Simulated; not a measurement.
# CrF2Ag, a composed functional: a self-consistent calculation at fixed positions

Program: an electronic-structure code (development build), plane waves with its own PAW datasets. The cell is a known structure type with other elements put in, at an estimated volume. It was generated, and needn't be a real material.

## Input

Lengths are in Å, energies in eV and positions fractional. Keys for the starting density, mixing and convergence are left out.

```yaml
crystal:
  lattice:
    - [3.099082, 0.0, 0.0]
    - [-1.549541, 2.683888, 0.0]
    - [0.0, -1.789255, 6.405808]
  atoms:
    - { symbol: Cr, position: [0.5, 0.0, 0.5] }
    - { symbol: F, position: [0.1119, 0.2238, 0.3357] }
    - { symbol: F, position: [0.8881, 0.7762, 0.6643] }
    - { symbol: Ag, position: [0.0, 0.0, 0.0] }
kpoints:
  mp_grid: { grid: [7, 7, 3], shift: [0.0, 0.0, 0.5] }
magnetization:
  spin_polarized: false
scf:
  occupations: { method: fermi_dirac, width: 0.0115 }
  lower_state_search: "off"
hamiltonian:
  pseudopotentials: { kind: paw }
  xc: { exchange: { pbe: 0.15, b88: 0.85 }, correlation: pbe }
basis:
  ecutwfc: 420
```

## Result

- Free energy: -12605.2417 eV per cell, -3151.3104 eV per atom (its zero depends on the PAW datasets)
- Energy extrapolated to zero smearing: -12605.2383 eV per cell
- Valence electrons: 47
- k-points at the start of the run: 44
- Spin: not polarised

Electrons near each atom are the smooth valence density's integral over a sphere (radii in Å: Cr 1.40, F 0.96, Ag 1.40). The spheres may overlap, only waves up to 11 Å⁻¹ are summed, and the values aren't ionic charges.

| Atom | Electrons |
|---|---|
| Cr 1 | 13.51 |
| F 2 | 6.75 |
| F 3 | 6.75 |
| Ag 4 | 18.05 |

Long-wave Fourier components of the smooth valence density, as its integral over the cell times exp(-iG·r), in electrons:

| h k l | d, Å | Re | Im |
|---|---|---|---|
| 0 0 1 | 6.406 | -2.08 | 0.00 |
| 0 0 2 | 3.203 | 17.8 | 0.00 |
| 0 1 -1 | 2.658 | 10.5 | 0.00 |
| 1 0 0 | 2.658 | 10.5 | 0.00 |
| 1 -1 0 | 2.658 | 10.5 | 0.00 |
| 0 1 0 | 2.585 | 21.3 | 0.00 |
| 1 0 -1 | 2.585 | 21.3 | 0.00 |
| 1 -1 1 | 2.585 | 21.3 | 0.00 |
| 0 1 -2 | 2.343 | 9.30 | 0.00 |
| 1 0 1 | 2.343 | 9.30 | 0.00 |
| 1 -1 -1 | 2.343 | 9.30 | 0.00 |
| 0 1 1 | 2.200 | -5.99 | 0.00 |
| 1 0 -2 | 2.200 | -5.99 | 0.00 |
| 1 -1 2 | 2.200 | -5.99 | 0.00 |

This state isn't known to be the ground state.
